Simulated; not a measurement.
# Cu4BaAs2, r2SCAN: a self-consistent calculation at fixed positions

Program: an electronic-structure code (development build), plane waves with its own PAW datasets. The cell matches entry 1521018 of the Crystallography Open Database, at 1.050 times its volume per atom.

## Input

Lengths are in Å, energies in eV and positions fractional. Keys for the starting density, mixing and convergence are left out.

```yaml
crystal:
  lattice:
    - [2.151577, 3.726639, 0.0]
    - [-2.151577, 3.726639, 0.0]
    - [0.0, -2.484426, 8.291579]
  atoms:
    - { symbol: Cu, position: [0.1438, 0.1438, 0.4314] }
    - { symbol: Cu, position: [0.8562, 0.8562, 0.5686] }
    - { symbol: Cu, position: [0.4423, 0.4423, 0.3269] }
    - { symbol: Cu, position: [0.5577, 0.5577, 0.6731] }
    - { symbol: Ba, position: [0.0, 0.0, 0.0] }
    - { symbol: As, position: [0.2436, 0.2436, 0.7308] }
    - { symbol: As, position: [0.7564, 0.7564, 0.2692] }
kpoints:
  mp_grid: { grid: [5, 5, 2], shift: [0.0, 0.0, 0.5] }
magnetization:
  spin_polarized: false
scf:
  occupations: { method: gaussian, width: 0.1912 }
  lower_state_search: "off"
hamiltonian:
  pseudopotentials: { kind: paw }
  xc: r2scan
basis:
  ecutwfc: 500
```

## Result

- Free energy: -42221.1692 eV per cell, -6031.5956 eV per atom (its zero depends on the PAW datasets)
- Energy extrapolated to zero smearing: -42221.1560 eV per cell
- Valence electrons: 116
- k-points at the start of the run: 15
- Spin: not polarised

Electrons near each atom are the smooth valence density's integral over a sphere (radii in Å: Cu 1.40, Ba 1.40, As 1.40). The spheres may overlap, only waves up to 11 Å⁻¹ are summed, and the values aren't ionic charges.

| Atom | Electrons |
|---|---|
| Cu 1 | 18.50 |
| Cu 2 | 18.50 |
| Cu 3 | 18.55 |
| Cu 4 | 18.55 |
| Ba 5 | 7.42 |
| As 6 | 14.21 |
| As 7 | 14.21 |

Long-wave Fourier components of the smooth valence density, as its integral over the cell times exp(-iG·r), in electrons:

| h k l | d, Å | Re | Im |
|---|---|---|---|
| 0 0 1 | 8.292 | -45.1 | 0.00 |
| 0 0 2 | 4.146 | -15.3 | 0.00 |
| 1 0 0 | 3.686 | -4.39 | 0.00 |
| 0 1 0 | 3.686 | -4.39 | 0.00 |
| 1 1 -1 | 3.686 | -4.39 | 0.00 |
| 1 0 -1 | 3.570 | -1.73 | 0.00 |
| 0 1 -1 | 3.570 | -1.73 | 0.00 |
| 1 1 0 | 3.570 | -1.73 | 0.00 |
| 1 0 1 | 3.197 | 1.46 | 0.00 |
| 0 1 1 | 3.197 | 1.46 | 0.00 |
| 1 1 -2 | 3.197 | 1.47 | 0.00 |
| 0 1 -2 | 2.983 | 8.66 | 0.00 |
| 1 0 -2 | 2.983 | 8.66 | 0.00 |
| 1 1 1 | 2.983 | 8.66 | 0.00 |

This state isn't known to be the ground state.
